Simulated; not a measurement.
# HSnBCa, PBE: a self-consistent calculation at fixed positions

Program: an electronic-structure code (development build), plane waves with its own PAW datasets. The cell is a known structure type with other elements put in, at an estimated volume. It was generated, and needn't be a real material.

## Input

Lengths are in Å, energies in eV and positions fractional. Keys for the starting density, mixing and convergence are left out.

```yaml
crystal:
  lattice:
    - [2.054023, 3.557668, 0.0]
    - [-2.054023, 3.557668, 0.0]
    - [0.0, 0.0, 4.653918]
  atoms:
    - { symbol: H, position: [0.6667, 0.6666, 0.964] }
    - { symbol: Sn, position: [0.3333, 0.3334, 0.4465] }
    - { symbol: B, position: [0.6667, 0.6666, 0.6164] }
    - { symbol: Ca, position: [0.0, 0.0, 0.0] }
kpoints:
  mp_grid: { grid: [5, 5, 4], shift: [0.0, 0.0, 0.5] }
magnetization:
  spin_polarized: false
scf:
  occupations: { method: fermi_dirac, width: 0.0156 }
  lower_state_search: "off"
hamiltonian:
  pseudopotentials: { kind: paw }
  xc: pbe
basis:
  ecutwfc: 420
```

## Result

- Free energy: -8013.0194 eV per cell, -2003.2548 eV per atom (its zero depends on the PAW datasets)
- Energy extrapolated to zero smearing: -8013.0194 eV per cell
- Valence electrons: 28
- k-points at the start of the run: 30
- Spin: not polarised

Electrons near each atom are the smooth valence density's integral over a sphere (radii in Å: H 0.66, Sn 1.40, B 1.15, Ca 1.40). The spheres may overlap, only waves up to 11 Å⁻¹ are summed, and the values aren't ionic charges.

| Atom | Electrons |
|---|---|
| H 1 | 0.63 |
| Sn 2 | 12.35 |
| B 3 | 2.46 |
| Ca 4 | 8.46 |

Long-wave Fourier components of the smooth valence density, as its integral over the cell times exp(-iG·r), in electrons:

| h k l | d, Å | Re | Im |
|---|---|---|---|
| 0 0 1 | 4.654 | -3.57 | -1.94 |
| 0 1 0 | 3.558 | 0.40 | -5.96 |
| 1 0 0 | 3.558 | 0.41 | -5.97 |
| 1 1 0 | 3.558 | 0.41 | 5.97 |
| 0 1 1 | 2.826 | 6.02 | 6.91 |
| 0 1 -1 | 2.826 | 12.2 | 5.21 |
| 1 0 1 | 2.826 | 6.01 | 6.91 |
| 1 0 -1 | 2.826 | 12.2 | 5.21 |
| 1 1 1 | 2.826 | 12.2 | -5.21 |
| 1 1 -1 | 2.826 | 6.01 | -6.91 |
| 0 0 2 | 2.327 | 9.87 | 3.36 |
| 1 -1 0 | 2.054 | 9.96 | 0.00 |
| 1 2 0 | 2.054 | 9.96 | 0.00 |
| 2 1 0 | 2.054 | 9.96 | 0.00 |

This state isn't known to be the ground state.
